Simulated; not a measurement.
# La2I4, LDA with spin-orbit coupling: a self-consistent calculation at fixed positions

Program: an electronic-structure code (development build), plane waves with its own PAW datasets. The cell is a crystal's, with a point defect. It was generated, and needn't be a real material.

## Input

Lengths are in Å, energies in eV and positions fractional. Keys for the starting density, mixing and convergence are left out.

```yaml
crystal:
  lattice:
    - [0.017417, 7.866468, 0.032188]
    - [3.931075, 0.008708, 0.004793]
    - [1.961356, 1.942308, -7.090009]
  atoms:
    - { symbol: La, position: [0.993582, 0.985538, 0.993465] }
    - { symbol: I, position: [0.505646, 0.018925, 0.991806] }
    - { symbol: I, position: [0.175599, 0.383619, 0.265829] }
    - { symbol: La, position: [0.681827, 0.358749, 0.277432] }
    - { symbol: I, position: [0.323188, 0.643366, 0.721192] }
    - { symbol: I, position: [0.804093, 0.632303, 0.736421] }
kpoints:
  mp_grid: { grid: [3, 5, 3], shift: [0.0, 0.0, 0.0] }
magnetization:
  noncollinear: true
  spin_orbit: true
scf:
  occupations: { method: fermi_dirac }
hamiltonian:
  pseudopotentials: { kind: paw_fr }
  xc: lda
total_charge: 1
basis:
  ecutwfc: 420
```

## Result

- Free energy: -41610.6095 eV per cell, -6935.1016 eV per atom (its zero depends on the PAW datasets)
- Energy extrapolated to zero smearing: -41610.5132 eV per cell
- Valence electrons: 89
- k-points at the start of the run: 23
- Spin: spinor wavefunctions, with every site's spin moment under 0.01 μB

Electrons near each atom are the smooth valence density's integral over a sphere (radii in Å: La 1.40, I 1.40). The spheres may overlap, only waves up to 11 Å⁻¹ are summed, and the values aren't ionic charges.

| Atom | Electrons |
|---|---|
| La 1 | 8.13 |
| I 2 | 15.01 |
| I 3 | 15.00 |
| La 4 | 8.09 |
| I 5 | 15.02 |
| I 6 | 15.03 |

Long-wave Fourier components of the smooth valence density, as its integral over the cell times exp(-iG·r), in electrons:

| h k l | d, Å | Re | Im |
|---|---|---|---|
| 1 0 0 | 7.597 | -4.82 | -4.11 |
| 0 0 1 | 7.100 | 17.0 | 7.59 |
| 1 0 1 | 6.026 | -12.6 | -3.04 |
| 1 0 -1 | 4.623 | 0.46 | 7.23 |
| 2 0 0 | 3.798 | -9.90 | 2.87 |
| 0 1 0 | 3.791 | -10.6 | 5.27 |
| 0 1 1 | 3.786 | -9.35 | -4.25 |
| 2 0 1 | 3.783 | -9.82 | -6.13 |
| 1 0 2 | 3.594 | -9.81 | 5.95 |
| 0 0 2 | 3.550 | -21.8 | -0.73 |
| 1 1 1 | 3.493 | -2.35 | 8.27 |
| 1 -1 0 | 3.483 | -5.12 | 5.73 |
| 1 1 0 | 3.308 | -11.4 | 3.15 |
| 1 -1 -1 | 3.293 | -12.2 | -1.77 |

This state isn't known to be the ground state.
